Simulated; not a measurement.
# Co2CrGa, PBE: a self-consistent calculation at fixed positions

Program: an electronic-structure code (development build), plane waves with its own PAW datasets. The cell matches entry 1524165 of the Crystallography Open Database, at 1.046 times its volume per atom.

## Input

Lengths are in Å, energies in eV and positions fractional. Keys for the starting density, mixing and convergence are left out.

```yaml
crystal:
  lattice:
    - [0.0, 2.94612, 2.94612]
    - [2.94612, 0.0, 2.94612]
    - [2.94612, 2.94612, 0.0]
  atoms:
    - { symbol: Co, position: [0.25, 0.25, 0.25] }
    - { symbol: Co, position: [0.75, 0.75, 0.75] }
    - { symbol: Cr, position: [0.0, 0.0, 0.0] }
    - { symbol: Ga, position: [0.5, 0.5, 0.5] }
kpoints:
  mp_grid: { grid: [5, 5, 5], shift: [0.0, 0.0, 0.0] }
magnetization:
  spin_polarized: false
scf:
  occupations: { method: fermi_dirac }
  lower_state_search: "off"
hamiltonian:
  pseudopotentials: { kind: paw }
  xc: pbe
basis:
  ecutwfc: 420
```

## Result

- Free energy: -17412.7997 eV per cell, -4353.1999 eV per atom (its zero depends on the PAW datasets)
- Energy extrapolated to zero smearing: -17412.6334 eV per cell
- Valence electrons: 61
- k-points at the start of the run: 10
- Spin: not polarised

Electrons near each atom are the smooth valence density's integral over a sphere (radii in Å: Co 1.39, Cr 1.40, Ga 1.40). The spheres may overlap, only waves up to 11 Å⁻¹ are summed, and the values aren't ionic charges.

| Atom | Electrons |
|---|---|
| Co 1 | 16.90 |
| Co 2 | 16.90 |
| Cr 3 | 13.61 |
| Ga 4 | 12.47 |

Long-wave Fourier components of the smooth valence density, as its integral over the cell times exp(-iG·r), in electrons:

| h k l | d, Å | Re | Im |
|---|---|---|---|
| 1 1 1 | 3.402 | 0.42 | 0.00 |
| 0 0 1 | 3.402 | 0.42 | 0.00 |
| 0 1 0 | 3.402 | 0.42 | 0.00 |
| 1 0 0 | 3.402 | 0.42 | 0.00 |
| 0 1 1 | 2.946 | -6.77 | 0.00 |
| 1 0 1 | 2.946 | -6.77 | 0.00 |
| 1 1 0 | 2.946 | -6.77 | 0.00 |
| 1 2 1 | 2.083 | 33.7 | 0.00 |
| 2 1 1 | 2.083 | 33.7 | 0.00 |
| 0 1 -1 | 2.083 | 33.7 | 0.00 |
| 1 0 -1 | 2.083 | 33.7 | 0.00 |
| 1 1 2 | 2.083 | 33.7 | 0.00 |
| 1 -1 0 | 2.083 | 33.7 | 0.00 |
| 0 1 2 | 1.777 | -0.60 | 0.00 |

This state isn't known to be the ground state.
